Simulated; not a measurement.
# Mg8Li4, a composed functional: a self-consistent calculation at fixed positions

Program: an electronic-structure code (development build), plane waves with its own PAW datasets. The cell is a known structure type with other elements put in, at an estimated volume. It was generated, and needn't be a real material.

## Input

Lengths are in Å, energies in eV and positions fractional. Keys for the starting density, mixing and convergence are left out.

```yaml
crystal:
  lattice:
    - [2.725212, 4.720201, 0.0]
    - [-2.725212, 4.720201, 0.0]
    - [0.0, 0.0, 8.779747]
  atoms:
    - { symbol: Mg, position: [0.0, 0.0, 0.0] }
    - { symbol: Mg, position: [0.0, 0.0, 0.5] }
    - { symbol: Mg, position: [0.833, 0.833, 0.25] }
    - { symbol: Mg, position: [0.167, 0.666, 0.75] }
    - { symbol: Mg, position: [0.334, 0.833, 0.25] }
    - { symbol: Mg, position: [0.167, 0.167, 0.75] }
    - { symbol: Mg, position: [0.833, 0.334, 0.25] }
    - { symbol: Mg, position: [0.666, 0.167, 0.75] }
    - { symbol: Li, position: [0.3333, 0.3334, 0.063] }
    - { symbol: Li, position: [0.6666, 0.6667, 0.563] }
    - { symbol: Li, position: [0.3333, 0.3334, 0.437] }
    - { symbol: Li, position: [0.6667, 0.6667, 0.937] }
kpoints:
  mp_grid: { grid: [4, 4, 2], shift: [0.0, 0.0, 0.0] }
magnetization:
  spin_polarized: false
scf:
  occupations: { method: fermi_dirac }
  lower_state_search: "off"
hamiltonian:
  pseudopotentials: { kind: paw }
  xc:
    exchange: { pbe: { weight: 1.0, kappa: 0.727, mu: 0.1221 } }
    correlation: lyp
basis:
  ecutwfc: 420
```

## Result

- Free energy: -16091.8900 eV per cell, -1340.9908 eV per atom (its zero depends on the PAW datasets)
- Energy extrapolated to zero smearing: -16091.8238 eV per cell
- Valence electrons: 92
- k-points at the start of the run: 14
- Spin: not polarised

Electrons near each atom are the smooth valence density's integral over a sphere (radii in Å: Mg 1.40, Li 1.40). The spheres may overlap, only waves up to 11 Å⁻¹ are summed, and the values aren't ionic charges.

| Atom | Electrons |
|---|---|
| Mg 1 | 9.19 |
| Mg 2 | 9.19 |
| Mg 3 | 9.17 |
| Mg 4 | 9.17 |
| Mg 5 | 9.17 |
| Mg 6 | 9.17 |
| Mg 7 | 9.17 |
| Mg 8 | 9.17 |
| Li 9 | 2.59 |
| Li 10 | 2.59 |
| Li 11 | 2.59 |
| Li 12 | 2.59 |

Long-wave Fourier components of the smooth valence density, as its integral over the cell times exp(-iG·r), in electrons:

| h k l | d, Å | Re | Im |
|---|---|---|---|
| 0 1 0 | 4.720 | 20.5 | 0.00 |
| 1 1 0 | 4.720 | 20.5 | 0.00 |
| 1 0 0 | 4.720 | 20.5 | 0.00 |
| 0 0 2 | 4.390 | -26.7 | 0.00 |
| 0 1 1 | 4.157 | 11.1 | 0.00 |
| 0 1 -1 | 4.157 | -11.1 | 0.00 |
| 1 1 1 | 4.157 | -11.1 | 0.00 |
| 1 1 -1 | 4.157 | 11.1 | 0.00 |
| 1 0 1 | 4.157 | 11.1 | 0.00 |
| 1 0 -1 | 4.157 | -11.1 | 0.00 |
| 0 1 2 | 3.215 | 4.64 | 0.00 |
| 0 1 -2 | 3.215 | 4.64 | 0.00 |
| 1 0 2 | 3.215 | 4.64 | 0.00 |
| 1 0 -2 | 3.215 | 4.64 | 0.00 |

This state isn't known to be the ground state.
